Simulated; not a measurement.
# Yb4Tl4, PBEsol: a self-consistent calculation at fixed positions

Program: an electronic-structure code (development build), plane waves with its own PAW datasets. The cell is strained, with displaced atoms. It was generated, and needn't be a real material.

## Input

Lengths are in Å, energies in eV and positions fractional. Keys for the starting density, mixing and convergence are left out.

```yaml
crystal:
  lattice:
    - [3.796893, -0.137359, -3.846834]
    - [-0.10331, 7.530184, 0.171407]
    - [3.799633, 0.034048, 3.849574]
  atoms:
    - { symbol: Yb, position: [0.999715, 0.255071, 0.5005] }
    - { symbol: Yb, position: [0.015902, 0.758051, 0.480295] }
    - { symbol: Yb, position: [0.497, 0.242207, 0.001153] }
    - { symbol: Yb, position: [0.463712, 0.73608, 0.001505] }
    - { symbol: Tl, position: [0.00721, 0.007328, 0.998253] }
    - { symbol: Tl, position: [0.005337, 0.517297, 0.989846] }
    - { symbol: Tl, position: [0.5098, 0.988129, 0.517995] }
    - { symbol: Tl, position: [0.475588, 0.504218, 0.524105] }
kpoints:
  mp_grid: { grid: [4, 3, 4], shift: [0.0, 0.5, 0.0] }
magnetization:
  spin_polarized: false
scf:
  occupations: { method: fermi_dirac }
  lower_state_search: "off"
hamiltonian:
  pseudopotentials: { kind: paw }
  xc: pbesol
basis:
  ecutwfc: 420
```

## Result

- Free energy: -99892.3157 eV per cell, -12486.5395 eV per atom (its zero depends on the PAW datasets)
- Energy extrapolated to zero smearing: -99892.1161 eV per cell
- Valence electrons: 148
- k-points at the start of the run: 26
- Spin: not polarised

Electrons near each atom are the smooth valence density's integral over a sphere (radii in Å: Yb 1.40, Tl 1.40). The spheres may overlap, only waves up to 11 Å⁻¹ are summed, and the values aren't ionic charges.

| Atom | Electrons |
|---|---|
| Yb 1 | 22.01 |
| Yb 2 | 22.03 |
| Yb 3 | 22.00 |
| Yb 4 | 22.05 |
| Tl 5 | 11.39 |
| Tl 6 | 11.40 |
| Tl 7 | 11.39 |
| Tl 8 | 11.40 |

Long-wave Fourier components of the smooth valence density, as its integral over the cell times exp(-iG·r), in electrons:

| h k l | d, Å | Re | Im |
|---|---|---|---|
| 0 1 0 | 7.522 | -0.41 | 1.84 |
| 0 0 1 | 5.408 | 0.33 | 0.71 |
| 1 0 0 | 5.399 | 0.57 | -8.96 |
| 1 -1 0 | 4.496 | -5.07 | 2.14 |
| 0 1 1 | 4.417 | 1.28 | -1.23 |
| 0 1 -1 | 4.366 | -3.42 | 0.73 |
| 1 1 0 | 4.284 | 7.06 | 2.24 |
| 1 0 -1 | 3.845 | -39.1 | 0.90 |
| 1 0 1 | 3.797 | -39.2 | -6.18 |
| 0 2 0 | 3.761 | -39.3 | -3.80 |
| 1 -1 -1 | 3.488 | 1.09 | -3.42 |
| 1 -1 1 | 3.428 | -3.91 | -3.35 |
| 1 1 -1 | 3.363 | 0.36 | 1.14 |
| 1 1 1 | 3.353 | 4.30 | 0.17 |

This state isn't known to be the ground state.
